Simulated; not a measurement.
# AuS2, r2SCAN: a self-consistent calculation at fixed positions

Program: an electronic-structure code (development build), plane waves with its own PAW datasets. The cell is a known structure type with other elements put in, then strained and with its atoms displaced. It was generated, and needn't be a real material.

## Input

Lengths are in Å, energies in eV and positions fractional. Keys for the starting density, mixing and convergence are left out.

```yaml
crystal:
  lattice:
    - [-0.016245, 3.282988, 3.292699]
    - [3.290416, -0.005686, 3.282141]
    - [3.277613, 3.259627, 0.007116]
  atoms:
    - { symbol: Au, position: [0.978136, 0.932944, 0.979366] }
    - { symbol: S, position: [0.092386, 0.247467, 0.324892] }
    - { symbol: S, position: [0.731539, 0.801933, 0.715115] }
kpoints:
  mp_grid: { grid: [5, 5, 5], shift: [0.5, 0.0, 0.5] }
magnetization:
  spin_polarized: false
scf:
  occupations: { method: gaussian, width: 0.1099 }
  lower_state_search: "off"
hamiltonian:
  pseudopotentials: { kind: paw }
  xc: r2scan
basis:
  ecutwfc: 500
```

## Result

- Free energy: -14972.8302 eV per cell, -4990.9434 eV per atom (its zero depends on the PAW datasets)
- Energy extrapolated to zero smearing: -14972.8214 eV per cell
- Valence electrons: 31
- k-points at the start of the run: 63
- Spin: not polarised

Electrons near each atom are the smooth valence density's integral over a sphere (radii in Å: Au 1.40, S 1.32). The spheres may overlap, only waves up to 11 Å⁻¹ are summed, and the values aren't ionic charges.

| Atom | Electrons |
|---|---|
| Au 1 | 17.68 |
| S 2 | 5.03 |
| S 3 | 5.03 |

Long-wave Fourier components of the smooth valence density, as its integral over the cell times exp(-iG·r), in electrons:

| h k l | d, Å | Re | Im |
|---|---|---|---|
| 1 0 0 | 3.811 | 16.2 | 3.45 |
| 0 1 0 | 3.794 | 13.7 | 5.43 |
| 1 1 1 | 3.786 | 8.86 | 8.25 |
| 0 0 1 | 3.775 | 11.3 | 2.07 |
| 0 1 1 | 3.292 | 5.22 | 8.20 |
| 1 1 0 | 3.284 | 6.17 | 4.79 |
| 1 0 1 | 3.274 | 6.87 | 0.97 |
| 1 -1 0 | 2.332 | 10.4 | -0.89 |
| 1 0 -1 | 2.326 | 10.4 | 1.25 |
| 2 1 1 | 2.325 | 7.47 | 8.07 |
| 1 2 1 | 2.324 | 6.45 | 8.30 |
| 0 1 -1 | 2.312 | 10.9 | 2.51 |
| 1 1 2 | 2.311 | 8.73 | 6.94 |
| 1 -1 -1 | 1.990 | 5.86 | -3.43 |

This state isn't known to be the ground state.
